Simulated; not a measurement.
# ErScF4Cu2, PBE: a self-consistent calculation at fixed positions

Program: an electronic-structure code (development build), plane waves with its own PAW datasets. The cell is a crystal's, with a point defect. It was generated, and needn't be a real material.

## Input

Lengths are in Å, energies in eV and positions fractional. Keys for the starting density, mixing and convergence are left out.

```yaml
crystal:
  lattice:
    - [5.005449, 2.83065, 0.005222]
    - [-1.749749, 2.971407, -0.017472]
    - [-1.689014, 0.989791, 5.994887]
  atoms:
    - { symbol: Er, position: [0.219657, 0.236669, 0.531187] }
    - { symbol: Sc, position: [0.766814, 0.701791, 0.510319] }
    - { symbol: F, position: [0.043545, 0.858294, 0.313861] }
    - { symbol: F, position: [0.539651, 0.360358, 0.322135] }
    - { symbol: F, position: [0.448449, 0.635144, 0.695987] }
    - { symbol: F, position: [0.915762, 0.154404, 0.688254] }
    - { symbol: Cu, position: [0.003852, 0.98608, 0.01942] }
    - { symbol: Cu, position: [0.478747, 0.504733, 0.003793] }
kpoints:
  mp_grid: { grid: [3, 5, 3], shift: [0.5, 0.5, 0.5] }
magnetization:
  spin_polarized: false
scf:
  occupations: { method: fermi_dirac }
  lower_state_search: "off"
hamiltonian:
  pseudopotentials: { kind: paw }
  xc: pbe
basis:
  ecutwfc: 420
```

## Result

- Free energy: -30707.6180 eV per cell, -3838.4523 eV per atom (its zero depends on the PAW datasets)
- Energy extrapolated to zero smearing: -30707.3487 eV per cell
- Valence electrons: 99
- k-points at the start of the run: 23
- Spin: not polarised

Electrons near each atom are the smooth valence density's integral over a sphere (radii in Å: Er 1.40, Sc 1.40, F 0.96, Cu 1.40). The spheres may overlap, only waves up to 11 Å⁻¹ are summed, and the values aren't ionic charges.

| Atom | Electrons |
|---|---|
| Er 1 | 20.32 |
| Sc 2 | 9.81 |
| F 3 | 6.82 |
| F 4 | 6.74 |
| F 5 | 6.78 |
| F 6 | 6.81 |
| Cu 7 | 18.78 |
| Cu 8 | 18.66 |

Long-wave Fourier components of the smooth valence density, as its integral over the cell times exp(-iG·r), in electrons:

| h k l | d, Å | Re | Im |
|---|---|---|---|
| 0 0 1 | 6.004 | -3.03 | 2.14 |
| 1 0 0 | 5.679 | 4.17 | -11.5 |
| 1 0 -1 | 4.490 | -5.56 | 7.37 |
| 1 0 1 | 3.838 | -2.21 | 4.05 |
| 0 1 0 | 3.323 | -1.48 | -7.54 |
| 0 1 1 | 3.305 | 4.04 | 9.01 |
| 0 0 2 | 3.002 | 33.8 | -9.72 |
| 1 -1 -1 | 2.935 | 24.6 | 2.74 |
| 1 1 0 | 2.900 | 26.7 | -1.44 |
| 1 0 -2 | 2.844 | 7.08 | -5.16 |
| 2 0 0 | 2.840 | 24.7 | 1.52 |
| 1 -1 0 | 2.837 | 54.4 | 0.30 |
| 1 1 1 | 2.784 | 51.0 | 2.26 |
| 2 0 -1 | 2.737 | 50.2 | 13.0 |

This state isn't known to be the ground state.
